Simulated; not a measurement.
# Ba4Mg8, r2SCAN: a self-consistent calculation at fixed positions

Program: an electronic-structure code (development build), plane waves with its own PAW datasets. The cell matches entry 4311321 of the Crystallography Open Database, at 0.990 times its volume per atom.

## Input

Lengths are in Å, energies in eV and positions fractional. Keys for the starting density, mixing and convergence are left out.

```yaml
crystal:
  lattice:
    - [3.324194, 5.757669, 0.0]
    - [-3.324194, 5.757669, 0.0]
    - [0.0, 0.0, 10.567805]
  atoms:
    - { symbol: Ba, position: [0.3333, 0.3334, 0.0572] }
    - { symbol: Ba, position: [0.6666, 0.6667, 0.5572] }
    - { symbol: Ba, position: [0.3333, 0.3334, 0.4428] }
    - { symbol: Ba, position: [0.6667, 0.6667, 0.9428] }
    - { symbol: Mg, position: [0.0, 0.0, 0.0] }
    - { symbol: Mg, position: [0.0, 0.0, 0.5] }
    - { symbol: Mg, position: [0.8376, 0.8376, 0.25] }
    - { symbol: Mg, position: [0.1624, 0.6752, 0.75] }
    - { symbol: Mg, position: [0.3248, 0.8376, 0.25] }
    - { symbol: Mg, position: [0.1624, 0.1624, 0.75] }
    - { symbol: Mg, position: [0.8376, 0.3248, 0.25] }
    - { symbol: Mg, position: [0.6752, 0.1624, 0.75] }
kpoints:
  mp_grid: { grid: [3, 3, 2], shift: [0.0, 0.0, 0.0] }
magnetization:
  spin_polarized: false
scf:
  occupations: { method: fermi_dirac, width: 0.0934 }
  lower_state_search: "off"
hamiltonian:
  pseudopotentials: { kind: paw }
  xc: r2scan
basis:
  ecutwfc: 500
```

## Result

- Free energy: -39270.3958 eV per cell, -3272.5330 eV per atom (its zero depends on the PAW datasets)
- Energy extrapolated to zero smearing: -39270.2372 eV per cell
- Valence electrons: 120
- k-points at the start of the run: 8
- Spin: not polarised

Electrons near each atom are the smooth valence density's integral over a sphere (radii in Å: Ba 1.40, Mg 1.40). The spheres may overlap, only waves up to 11 Å⁻¹ are summed, and the values aren't ionic charges.

| Atom | Electrons |
|---|---|
| Ba 1 | 7.37 |
| Ba 2 | 7.37 |
| Ba 3 | 7.37 |
| Ba 4 | 7.37 |
| Mg 5 | 8.81 |
| Mg 6 | 8.81 |
| Mg 7 | 8.79 |
| Mg 8 | 8.79 |
| Mg 9 | 8.79 |
| Mg 10 | 8.79 |
| Mg 11 | 8.79 |
| Mg 12 | 8.79 |

Long-wave Fourier components of the smooth valence density, as its integral over the cell times exp(-iG·r), in electrons:

| h k l | d, Å | Re | Im |
|---|---|---|---|
| 0 1 0 | 5.758 | 14.1 | 0.00 |
| 1 0 0 | 5.758 | 14.1 | 0.00 |
| 1 1 0 | 5.758 | 14.1 | 0.00 |
| 0 0 2 | 5.284 | -14.6 | 0.00 |
| 0 1 1 | 5.056 | 6.09 | 0.00 |
| 0 1 -1 | 5.056 | -6.09 | 0.00 |
| 1 0 1 | 5.056 | 6.10 | 0.00 |
| 1 0 -1 | 5.056 | -6.09 | 0.00 |
| 1 1 1 | 5.056 | -6.10 | 0.00 |
| 1 1 -1 | 5.056 | 6.09 | 0.00 |
| 0 1 2 | 3.893 | -0.99 | 0.00 |
| 0 1 -2 | 3.893 | -0.99 | 0.00 |
| 1 0 2 | 3.893 | -0.98 | 0.00 |
| 1 0 -2 | 3.893 | -0.98 | 0.00 |

This state isn't known to be the ground state.
